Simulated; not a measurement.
# Th2Co2, a composed functional +U: a self-consistent calculation at fixed positions

Program: an electronic-structure code (development build), plane waves with its own PAW datasets. The cell is disordered. It was generated, and needn't be a real material.

## Input

Lengths are in Å, energies in eV and positions fractional. Keys for the starting density, mixing and convergence are left out.

```yaml
crystal:
  lattice:
    - [4.180436, -0.35591, -0.004498]
    - [-0.409233, 4.294011, -0.154416]
    - [0.017099, 0.740898, 4.825179]
  atoms:
    - { symbol: Th, position: [0.707682, 0.733735, 0.328714] }
    - { symbol: Th, position: [0.537279, 0.14878, 0.790296] }
    - { symbol: Co, position: [0.132225, 0.585013, 0.732496] }
    - { symbol: Co, position: [0.101242, 0.332515, 0.178142] }
kpoints:
  mp_grid: { grid: [4, 4, 4], shift: [0.0, 0.0, 0.5] }
magnetization:
  spin_polarized: false
scf:
  occupations: { method: fermi_dirac, width: 0.0668 }
  lower_state_search: "off"
hamiltonian:
  pseudopotentials: { kind: paw }
  xc: { exchange: { slater: 0.23, pbe: 0.77 }, correlation: pbesol }
  hubbard:
    projectors: all-electron-ortho-atomic
    sites: [{ species: Co, l: d, u: 2.91, j: 0.94 }]
basis:
  ecutwfc: 420
```

## Result

- Free energy: -36503.9387 eV per cell, -9125.9847 eV per atom (its zero depends on the PAW datasets)
- Energy extrapolated to zero smearing: -36503.9001 eV per cell
- Valence electrons: 58
- k-points at the start of the run: 32
- Spin: not polarised

Electrons near each atom are the smooth valence density's integral over a sphere (radii in Å: Th 1.40, Co 1.39). The spheres may overlap, only waves up to 11 Å⁻¹ are summed, and the values aren't ionic charges.

| Atom | Electrons |
|---|---|
| Th 1 | 8.74 |
| Th 2 | 8.74 |
| Co 3 | 16.92 |
| Co 4 | 16.77 |

Eigenvalues of the Hubbard occupation matrices (for one spin):

- Co 3 3d: 0.73 0.76 0.81 0.83 0.85
- Co 4 3d: 0.73 0.77 0.80 0.83 0.86

Long-wave Fourier components of the smooth valence density, as its integral over the cell times exp(-iG·r), in electrons:

| h k l | d, Å | Re | Im |
|---|---|---|---|
| 0 0 1 | 4.849 | 3.21 | 2.09 |
| 0 1 0 | 4.218 | -16.5 | -3.99 |
| 1 0 0 | 4.128 | 13.5 | -11.6 |
| 0 1 1 | 3.381 | -10.0 | -11.4 |
| 1 -1 0 | 3.256 | -10.1 | 14.8 |
| 1 0 1 | 3.159 | 8.38 | -7.71 |
| 1 0 -1 | 3.127 | -2.08 | -0.28 |
| 0 1 -1 | 3.015 | 9.26 | -5.44 |
| 1 -1 -1 | 2.810 | -10.2 | 22.3 |
| 1 1 0 | 2.717 | -17.4 | 8.53 |
| 1 -1 1 | 2.607 | 9.13 | -12.6 |
| 1 1 1 | 2.457 | -21.2 | 5.71 |
| 0 0 2 | 2.425 | -20.9 | -8.28 |
| 1 1 -1 | 2.292 | 13.1 | -9.67 |

This state isn't known to be the ground state.
